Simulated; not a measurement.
# Yb2Bi4Mg4, PBE: a self-consistent calculation at fixed positions

Program: an electronic-structure code (development build), plane waves with its own PAW datasets. The cell matches entry 4326720 of the Crystallography Open Database, at 1.012 times its volume per atom.

## Input

Lengths are in Å, energies in eV and positions fractional. Keys for the starting density, mixing and convergence are left out.

```yaml
crystal:
  lattice:
    - [2.37228008, 4.10890676, 0.0]
    - [7.11684024, -4.10890676, 0.0]
    - [0.0, 0.0, 7.67564979]
  atoms:
    - { symbol: Yb, position: [0.0, 0.0, 0.0] }
    - { symbol: Yb, position: [0.5, 0.5, 0.0] }
    - { symbol: Bi, position: [0.0, 0.6667, 0.24119] }
    - { symbol: Bi, position: [0.5, 0.1667, 0.24119] }
    - { symbol: Bi, position: [0.0, 0.3333, 0.75881] }
    - { symbol: Bi, position: [0.5, 0.8333, 0.75881] }
    - { symbol: Mg, position: [0.0, 0.6667, 0.6308] }
    - { symbol: Mg, position: [0.5, 0.1667, 0.6308] }
    - { symbol: Mg, position: [0.0, 0.3333, 0.3692] }
    - { symbol: Mg, position: [0.5, 0.8333, 0.3692] }
kpoints:
  mp_grid: { grid: [4, 3, 3], shift: [0.5, 0.5, 0.0] }
magnetization:
  spin_polarized: true
scf:
  occupations: { method: fermi_dirac, width: 0.0907 }
hamiltonian:
  pseudopotentials: { kind: paw }
  xc: pbe
basis:
  ecutwfc: 420
```

## Result

- Free energy: -84876.4813 eV per cell, -8487.6481 eV per atom (its zero depends on the PAW datasets)
- Energy extrapolated to zero smearing: -84876.4395 eV per cell
- Valence electrons: 148
- k-points at the start of the run: 10
- Spin: collinear, with every site's spin moment under 0.01 μB

Electrons near each atom are the smooth valence density's integral over a sphere (radii in Å: Yb 1.40, Bi 1.40, Mg 1.40). The spheres may overlap, only waves up to 11 Å⁻¹ are summed, and the values aren't ionic charges.

| Atom | Electrons |
|---|---|
| Yb 1 | 21.99 |
| Yb 2 | 21.99 |
| Bi 3 | 13.05 |
| Bi 4 | 13.05 |
| Bi 5 | 13.05 |
| Bi 6 | 13.05 |
| Mg 7 | 8.87 |
| Mg 8 | 8.87 |
| Mg 9 | 8.87 |
| Mg 10 | 8.87 |

Long-wave Fourier components of the smooth valence density, as its integral over the cell times exp(-iG·r), in electrons:

| h k l | d, Å | Re | Im |
|---|---|---|---|
| 0 0 1 | 7.676 | 22.3 | 0.00 |
| 0 2 0 | 4.109 | 1.25 | 0.00 |
| 1 1 0 | 4.109 | 1.29 | 0.00 |
| 1 -1 0 | 4.109 | 1.29 | 0.00 |
| 0 0 2 | 3.838 | -4.76 | 0.00 |
| 0 2 1 | 3.623 | 32.0 | 0.00 |
| 0 2 -1 | 3.623 | 59.2 | 0.00 |
| 1 1 1 | 3.623 | 59.2 | 0.00 |
| 1 1 -1 | 3.623 | 32.0 | 0.00 |
| 1 -1 1 | 3.623 | 32.0 | 0.00 |
| 1 -1 -1 | 3.623 | 59.2 | 0.00 |
| 0 2 2 | 2.805 | 20.8 | 0.00 |
| 0 2 -2 | 2.805 | 73.6 | 0.00 |
| 1 1 2 | 2.805 | 73.6 | 0.00 |

This state isn't known to be the ground state.
